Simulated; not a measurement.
# Sb2, r2SCAN: a self-consistent calculation at fixed positions

Program: an electronic-structure code (development build), plane waves with its own PAW datasets. The cell matches entry 9013464 of the Crystallography Open Database, at 0.982 times its volume per atom.

## Input

Lengths are in Å, energies in eV and positions fractional. Keys for the starting density, mixing and convergence are left out.

```yaml
crystal:
  lattice:
    - [4.273126, 0.0, 0.0]
    - [-2.136563, 3.70064, 0.0]
    - [0.0, 0.0, 11.182482]
  atoms:
    - { symbol: Sb, position: [0.33333, 0.66667, 0.25] }
    - { symbol: Sb, position: [0.66666, 0.33333, 0.75] }
kpoints:
  mp_grid: { grid: [5, 5, 2], shift: [0.0, 0.0, 0.5] }
magnetization:
  spin_polarized: false
scf:
  occupations: { method: fermi_dirac }
  lower_state_search: "off"
hamiltonian:
  pseudopotentials: { kind: paw }
  xc: r2scan
basis:
  ecutwfc: 500
```

## Result

- Free energy: -12992.9947 eV per cell, -6496.4974 eV per atom (its zero depends on the PAW datasets)
- Energy extrapolated to zero smearing: -12992.8853 eV per cell
- Valence electrons: 30
- k-points at the start of the run: 5
- Spin: not polarised

Electrons near each atom are the smooth valence density's integral over a sphere (radii in Å: Sb 1.40). The spheres may overlap, only waves up to 11 Å⁻¹ are summed, and the values aren't ionic charges.

| Atom | Electrons |
|---|---|
| Sb 1 | 12.69 |
| Sb 2 | 12.69 |

Long-wave Fourier components of the smooth valence density, as its integral over the cell times exp(-iG·r), in electrons:

| h k l | d, Å | Re | Im |
|---|---|---|---|
| 0 0 2 | 5.591 | -24.8 | 0.00 |
| 0 1 0 | 3.701 | -10.2 | 0.00 |
| 1 0 0 | 3.701 | -10.2 | 0.00 |
| 1 -1 0 | 3.701 | -10.2 | 0.00 |
| 0 1 1 | 3.513 | 17.0 | 0.00 |
| 0 1 -1 | 3.513 | -17.0 | 0.00 |
| 1 0 1 | 3.513 | -17.0 | 0.00 |
| 1 0 -1 | 3.513 | 17.0 | 0.00 |
| 1 -1 1 | 3.513 | 17.0 | 0.00 |
| 1 -1 -1 | 3.513 | -17.0 | 0.00 |
| 0 1 2 | 3.086 | 8.97 | 0.00 |
| 0 1 -2 | 3.086 | 8.97 | 0.00 |
| 1 0 2 | 3.086 | 8.97 | 0.00 |
| 1 0 -2 | 3.086 | 8.97 | 0.00 |

This state isn't known to be the ground state.
